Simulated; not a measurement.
# NiSe4Rh2, PBE: a self-consistent calculation at fixed positions

Program: an electronic-structure code (development build), plane waves with its own PAW datasets. The cell is a crystal's, with a point defect. It was generated, and needn't be a real material.

## Input

Lengths are in Å, energies in eV and positions fractional. Keys for the starting density, mixing and convergence are left out.

```yaml
crystal:
  lattice:
    - [-0.004321, 3.687397, 0.004643]
    - [6.326405, -0.007439, 0.044043]
    - [-2.989933, 1.840274, -5.505882]
  atoms:
    - { symbol: Ni, position: [0.024876, 0.999671, 0.986079] }
    - { symbol: Se, position: [0.295723, 0.726362, 0.480593] }
    - { symbol: Rh, position: [0.696623, 0.262479, 0.53927] }
    - { symbol: Se, position: [0.373181, 0.979119, 0.277887] }
    - { symbol: Se, position: [0.623215, 0.034273, 0.729456] }
    - { symbol: Rh, position: [0.875817, 0.447515, 0.215677] }
    - { symbol: Se, position: [0.117971, 0.549898, 0.75679] }
kpoints:
  mp_grid: { grid: [5, 3, 4], shift: [0.5, 0.0, 0.5] }
magnetization:
  spin_polarized: false
scf:
  occupations: { method: fermi_dirac }
  lower_state_search: "off"
hamiltonian:
  pseudopotentials: { kind: paw }
  xc: pbe
basis:
  ecutwfc: 420
```

## Result

- Free energy: -40520.3225 eV per cell, -5788.6175 eV per atom (its zero depends on the PAW datasets)
- Energy extrapolated to zero smearing: -40520.2310 eV per cell
- Valence electrons: 116
- k-points at the start of the run: 30
- Spin: not polarised

Electrons near each atom are the smooth valence density's integral over a sphere (radii in Å: Ni 1.38, Se 1.40, Rh 1.40). The spheres may overlap, only waves up to 11 Å⁻¹ are summed, and the values aren't ionic charges.

| Atom | Electrons |
|---|---|
| Ni 1 | 17.61 |
| Se 2 | 15.27 |
| Rh 3 | 16.51 |
| Se 4 | 15.13 |
| Se 5 | 15.28 |
| Rh 6 | 16.09 |
| Se 7 | 15.15 |

Long-wave Fourier components of the smooth valence density, as the integral over the cell of the density times exp(-iG·r), in electrons:

| h k l | d, Å | Re | Im |
|---|---|---|---|
| 0 1 0 | 5.540 | 13.5 | -2.39 |
| 0 0 1 | 5.487 | -12.2 | 3.04 |
| 0 1 -1 | 5.421 | 10.7 | -1.80 |
| 1 0 0 | 3.498 | 7.53 | -1.97 |
| 1 0 1 | 3.493 | 21.9 | 0.71 |
| 0 1 1 | 3.201 | 11.3 | 0.21 |
| 1 -1 1 | 3.189 | 13.6 | -4.03 |
| 1 1 0 | 3.182 | 12.3 | -0.74 |
| 0 2 -1 | 3.162 | 14.3 | 3.19 |
| 0 1 -2 | 3.133 | 21.3 | -5.10 |
| 1 -1 0 | 2.775 | -40.6 | -2.83 |
| 0 2 0 | 2.770 | 28.9 | -2.99 |
| 1 1 1 | 2.765 | -40.7 | -2.32 |
| 0 0 2 | 2.744 | -7.26 | -2.22 |

This state isn't known to be the ground state. Spin polarisation was switched off, and a magnetic state may lie much lower.
